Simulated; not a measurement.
# AlP, a composed functional: a self-consistent calculation at fixed positions

Program: an electronic-structure code (development build), plane waves with its own PAW datasets. The cell is strained, with displaced atoms. It was generated, and needn't be a real material.

## Input

Lengths are in Å, energies in eV and positions fractional. Keys for the starting density, mixing and convergence are left out.

```yaml
crystal:
  lattice:
    - [-0.005984, 2.720022, 2.710103]
    - [2.715831, -0.001036, 2.705155]
    - [2.714721, 2.713963, 7.4e-05]
  atoms:
    - { symbol: Al, position: [0.004025, 0.999388, 0.001981] }
    - { symbol: P, position: [0.288037, 0.221625, 0.238534] }
kpoints:
  mp_grid: { grid: [6, 6, 6], shift: [0.5, 0.5, 0.0] }
magnetization:
  spin_polarized: false
scf:
  occupations: { method: fermi_dirac }
  lower_state_search: "off"
hamiltonian:
  pseudopotentials: { kind: paw }
  xc: { exchange: { rpw86: 0.87, slater: 0.13 }, correlation: lyp }
basis:
  ecutwfc: 420
```

## Result

- Free energy: -1306.2721 eV per cell, -653.1361 eV per atom (its zero depends on the PAW datasets)
- Energy extrapolated to zero smearing: -1306.2721 eV per cell
- Valence electrons: 8
- k-points at the start of the run: 108
- Spin: not polarised

Electrons near each atom are the smooth valence density's integral over a sphere (radii in Å: Al 1.40, P 1.39). The spheres may overlap, only waves up to 11 Å⁻¹ are summed, and the values aren't ionic charges.

| Atom | Electrons |
|---|---|
| Al 1 | 2.41 |
| P 2 | 4.86 |

Long-wave Fourier components of the smooth valence density, as its integral over the cell times exp(-iG·r), in electrons:

| h k l | d, Å | Re | Im |
|---|---|---|---|
| 1 0 0 | 3.141 | 0.12 | -2.10 |
| 0 1 0 | 3.133 | 0.99 | -2.06 |
| 1 1 1 | 3.132 | 0.60 | 2.10 |
| 0 0 1 | 3.132 | 0.77 | -2.11 |
| 0 1 1 | 2.718 | -1.10 | -0.37 |
| 1 0 1 | 2.717 | -1.13 | 0.23 |
| 1 1 0 | 2.708 | -1.13 | 0.08 |
| 1 -1 0 | 1.924 | 0.08 | -0.07 |
| 1 0 -1 | 1.920 | 0.07 | -0.06 |
| 2 1 1 | 1.920 | 0.05 | -0.03 |
| 1 1 2 | 1.919 | 0.10 | 0.02 |
| 1 2 1 | 1.917 | 0.11 | 0.04 |
| 0 1 -1 | 1.916 | 0.13 | 0.02 |
| 1 -1 -1 | 1.641 | -0.26 | -0.12 |

This state isn't known to be the ground state.
